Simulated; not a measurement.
# Yb3Pd3Tl3, PBE: a self-consistent calculation at fixed positions

Program: an electronic-structure code (development build), plane waves with its own PAW datasets. The cell is strained, with displaced atoms. It was generated, and needn't be a real material.

## Input

Lengths are in Å, energies in eV and positions fractional. Keys for the starting density, mixing and convergence are left out.

```yaml
crystal:
  lattice:
    - [4.110069, 6.760442, -0.065178]
    - [-4.017666, 6.707094, -0.031421]
    - [-0.017051, -0.028171, 3.970494]
  atoms:
    - { symbol: Yb, position: [0.579668, 0.428704, 0.548808] }
    - { symbol: Yb, position: [0.446068, 0.977977, 0.46396] }
    - { symbol: Yb, position: [0.95605, 0.58818, 0.48442] }
    - { symbol: Pd, position: [0.01657, 0.990397, 0.497301] }
    - { symbol: Pd, position: [0.306348, 0.313111, 0.995394] }
    - { symbol: Pd, position: [0.66909, 0.664415, 0.997157] }
    - { symbol: Tl, position: [0.225525, 0.780387, 0.003359] }
    - { symbol: Tl, position: [0.757734, 0.991724, 0.975849] }
    - { symbol: Tl, position: [0.995469, 0.246255, 0.996657] }
kpoints:
  mp_grid: { grid: [3, 3, 5], shift: [0.5, 0.5, 0.0] }
magnetization:
  spin_polarized: false
scf:
  occupations: { method: fermi_dirac }
  lower_state_search: "off"
hamiltonian:
  pseudopotentials: { kind: paw }
  xc: pbe
basis:
  ecutwfc: 420
```

## Result

- Free energy: -96640.2808 eV per cell, -10737.8090 eV per atom (its zero depends on the PAW datasets)
- Energy extrapolated to zero smearing: -96640.0681 eV per cell
- Valence electrons: 165
- k-points at the start of the run: 23
- Spin: not polarised

Electrons near each atom are the smooth valence density's integral over a sphere (radii in Å: Yb 1.40, Pd 1.40, Tl 1.40). The spheres may overlap, only waves up to 11 Å⁻¹ are summed, and the values aren't ionic charges.

| Atom | Electrons |
|---|---|
| Yb 1 | 21.95 |
| Yb 2 | 22.00 |
| Yb 3 | 22.02 |
| Pd 4 | 17.42 |
| Pd 5 | 17.19 |
| Pd 6 | 17.34 |
| Tl 7 | 11.42 |
| Tl 8 | 11.38 |
| Tl 9 | 11.42 |

Long-wave Fourier components of the smooth valence density, as its integral over the cell times exp(-iG·r), in electrons:

| h k l | d, Å | Re | Im |
|---|---|---|---|
| 1 0 0 | 6.999 | -2.52 | 6.89 |
| 0 1 0 | 6.917 | -1.29 | 5.39 |
| 1 1 0 | 6.733 | -10.7 | -9.33 |
| 1 -1 0 | 4.064 | 14.1 | -20.5 |
| 0 0 1 | 3.970 | -14.6 | 1.37 |
| 2 1 0 | 3.951 | 11.1 | 10.4 |
| 1 2 0 | 3.907 | 13.1 | -9.05 |
| 2 0 0 | 3.500 | 27.0 | -0.95 |
| 1 0 -1 | 3.475 | 4.66 | -3.57 |
| 0 2 0 | 3.459 | 26.2 | 5.62 |
| 0 1 -1 | 3.444 | -6.12 | 0.90 |
| 0 1 1 | 3.443 | 2.28 | -12.3 |
| 1 1 -1 | 3.441 | -2.94 | -7.94 |
| 1 0 1 | 3.432 | -4.67 | -9.27 |

This state isn't known to be the ground state.
